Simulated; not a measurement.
# C4Gd2Ag5F6Sn, PBE: a self-consistent calculation at fixed positions

Program: an electronic-structure code (development build), plane waves with its own PAW datasets. The cell is a stack of two films. It was generated, and needn't be a real material.

## Input

Lengths are in Å, energies in eV and positions fractional. Keys for the starting density, mixing and convergence are left out.

```yaml
crystal:
  lattice:
    - [5.661107, 0.032915, 0.113688]
    - [-0.016727, 6.073038, 0.099045]
    - [0.192403, 0.163158, 9.619801]
  atoms:
    - { symbol: C, position: [0.601966, 0.424908, 0.152692] }
    - { symbol: C, position: [0.128579, 0.936917, 0.02879] }
    - { symbol: C, position: [0.497721, 0.030193, 0.305626] }
    - { symbol: C, position: [0.965708, 0.49763, 0.419424] }
    - { symbol: Gd, position: [0.292506, 0.227613, 0.09379] }
    - { symbol: Gd, position: [0.796246, 0.201232, 0.353757] }
    - { symbol: Ag, position: [0.550318, 0.69771, 0.232391] }
    - { symbol: Ag, position: [0.284886, 0.442246, 0.490121] }
    - { symbol: Ag, position: [0.274955, 0.942874, 0.493504] }
    - { symbol: Ag, position: [0.037648, 0.743808, 0.227015] }
    - { symbol: F, position: [0.36375, 0.404586, 0.702312] }
    - { symbol: F, position: [0.729992, 0.986528, 0.818542] }
    - { symbol: F, position: [0.410934, 0.663132, 0.920598] }
    - { symbol: F, position: [0.668797, 0.755912, 0.592826] }
    - { symbol: F, position: [0.837039, 0.5304, 0.80518] }
    - { symbol: F, position: [0.236042, 0.902034, 0.713588] }
    - { symbol: Ag, position: [0.056475, 0.191089, 0.751878] }
    - { symbol: Sn, position: [0.541293, 0.694577, 0.756974] }
kpoints:
  mp_grid: { grid: [3, 3, 2], shift: [0.5, 0.0, 0.0] }
magnetization:
  spin_polarized: false
scf:
  occupations: { method: fermi_dirac }
  lower_state_search: "off"
hamiltonian:
  pseudopotentials: { kind: paw }
  xc: pbe
basis:
  ecutwfc: 420
```

## Result

- Free energy: -68464.5719 eV per cell, -3803.5873 eV per atom (its zero depends on the PAW datasets)
- Energy extrapolated to zero smearing: -68463.8902 eV per cell
- Valence electrons: 203
- k-points at the start of the run: 10
- Spin: not polarised

Electrons near each atom are the smooth valence density's integral over a sphere (radii in Å: C 1.06, Gd 1.40, Ag 1.40, F 0.96, Sn 1.40). The spheres may overlap, only waves up to 11 Å⁻¹ are summed, and the values aren't ionic charges.

| Atom | Electrons |
|---|---|
| C 1 | 3.61 |
| C 2 | 3.34 |
| C 3 | 3.62 |
| C 4 | 3.52 |
| Gd 5 | 16.08 |
| Gd 6 | 16.20 |
| Ag 7 | 18.35 |
| Ag 8 | 18.19 |
| Ag 9 | 18.03 |
| Ag 10 | 18.01 |
| F 11 | 6.73 |
| F 12 | 6.67 |
| F 13 | 6.85 |
| F 14 | 6.83 |
| F 15 | 6.70 |
| F 16 | 6.74 |
| Ag 17 | 17.97 |
| Sn 18 | 13.59 |

Long-wave Fourier components of the smooth valence density, as its integral over the cell times exp(-iG·r), in electrons:

| h k l | d, Å | Re | Im |
|---|---|---|---|
| 0 0 1 | 9.610 | -23.8 | -5.76 |
| 0 1 0 | 6.071 | -0.27 | 11.7 |
| 1 0 0 | 5.658 | -11.2 | -31.0 |
| 0 1 1 | 5.211 | 6.73 | 4.49 |
| 0 1 -1 | 5.057 | -8.17 | -0.68 |
| 1 0 1 | 4.963 | 4.88 | 11.7 |
| 0 0 2 | 4.805 | -37.2 | 0.09 |
| 1 0 -1 | 4.792 | -5.90 | 8.33 |
| 1 1 0 | 4.143 | 4.17 | -27.8 |
| 1 -1 0 | 4.135 | 24.6 | 17.5 |
| 1 1 1 | 3.878 | 21.1 | -4.63 |
| 0 1 2 | 3.830 | 7.38 | -16.7 |
| 1 -1 1 | 3.807 | -7.83 | 10.3 |
| 1 -1 -1 | 3.789 | 37.2 | -25.5 |

This state isn't known to be the ground state.
